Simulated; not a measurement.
# Sc2Te2PIn, a composed functional: a self-consistent calculation at fixed positions

Program: an electronic-structure code (development build), plane waves with its own PAW datasets. The cell is a stack of two films. It was generated, and needn't be a real material.

## Input

Lengths are in Å, energies in eV and positions fractional. Keys for the starting density, mixing and convergence are left out.

```yaml
crystal:
  lattice:
    - [3.834856, -0.018004, -0.032367]
    - [-1.897656, -4.233112, 0.024957]
    - [-0.075228, -0.01857, 8.937423]
  atoms:
    - { symbol: Sc, position: [0.172777, 0.940956, 0.135065] }
    - { symbol: Sc, position: [0.440968, 0.545205, 0.466728] }
    - { symbol: Te, position: [0.915157, 0.324449, 0.202876] }
    - { symbol: Te, position: [0.144508, 0.989599, 0.508351] }
    - { symbol: P, position: [0.187607, 0.168788, 0.711504] }
    - { symbol: In, position: [0.890336, 0.532902, 0.891153] }
kpoints:
  mp_grid: { grid: [5, 4, 2], shift: [0.5, 0.5, 0.5] }
magnetization:
  spin_polarized: false
scf:
  occupations: { method: fermi_dirac }
  lower_state_search: "off"
hamiltonian:
  pseudopotentials: { kind: paw }
  xc:
    exchange: { pbe: { weight: 1.0, kappa: 0.735, mu: 0.1792 } }
    correlation: lyp
basis:
  ecutwfc: 420
```

## Result

- Free energy: -24431.5832 eV per cell, -4071.9305 eV per atom (its zero depends on the PAW datasets)
- Energy extrapolated to zero smearing: -24431.5023 eV per cell
- Valence electrons: 72
- k-points at the start of the run: 20
- Spin: not polarised

Electrons near each atom are the smooth valence density's integral over a sphere (radii in Å: Sc 1.40, Te 1.40, P 1.39, In 1.40). The spheres may overlap, only waves up to 11 Å⁻¹ are summed, and the values aren't ionic charges.

| Atom | Electrons |
|---|---|
| Sc 1 | 9.87 |
| Sc 2 | 9.96 |
| Te 3 | 14.49 |
| Te 4 | 14.94 |
| P 5 | 5.13 |
| In 6 | 11.44 |

Long-wave Fourier components of the smooth valence density, as its integral over the cell times exp(-iG·r), in electrons:

| h k l | d, Å | Re | Im |
|---|---|---|---|
| 0 0 1 | 8.936 | -5.46 | -11.2 |
| 0 0 2 | 4.468 | 7.60 | -4.80 |
| 0 1 0 | 4.242 | -1.62 | -5.43 |
| 0 1 1 | 3.838 | -14.2 | -4.46 |
| 0 1 -1 | 3.826 | -2.09 | 0.82 |
| 1 0 0 | 3.506 | 19.9 | -8.79 |
| 1 -1 0 | 3.482 | 0.59 | -12.6 |
| 1 0 -1 | 3.279 | 10.4 | 16.9 |
| 1 -1 -1 | 3.263 | -23.1 | -9.05 |
| 1 0 1 | 3.249 | 8.26 | 8.03 |
| 1 -1 1 | 3.226 | -11.6 | 2.08 |
| 0 1 2 | 3.083 | -1.32 | -3.67 |
| 0 1 -2 | 3.070 | 9.81 | 26.0 |
| 0 0 3 | 2.979 | -29.3 | 5.31 |

This state isn't known to be the ground state.
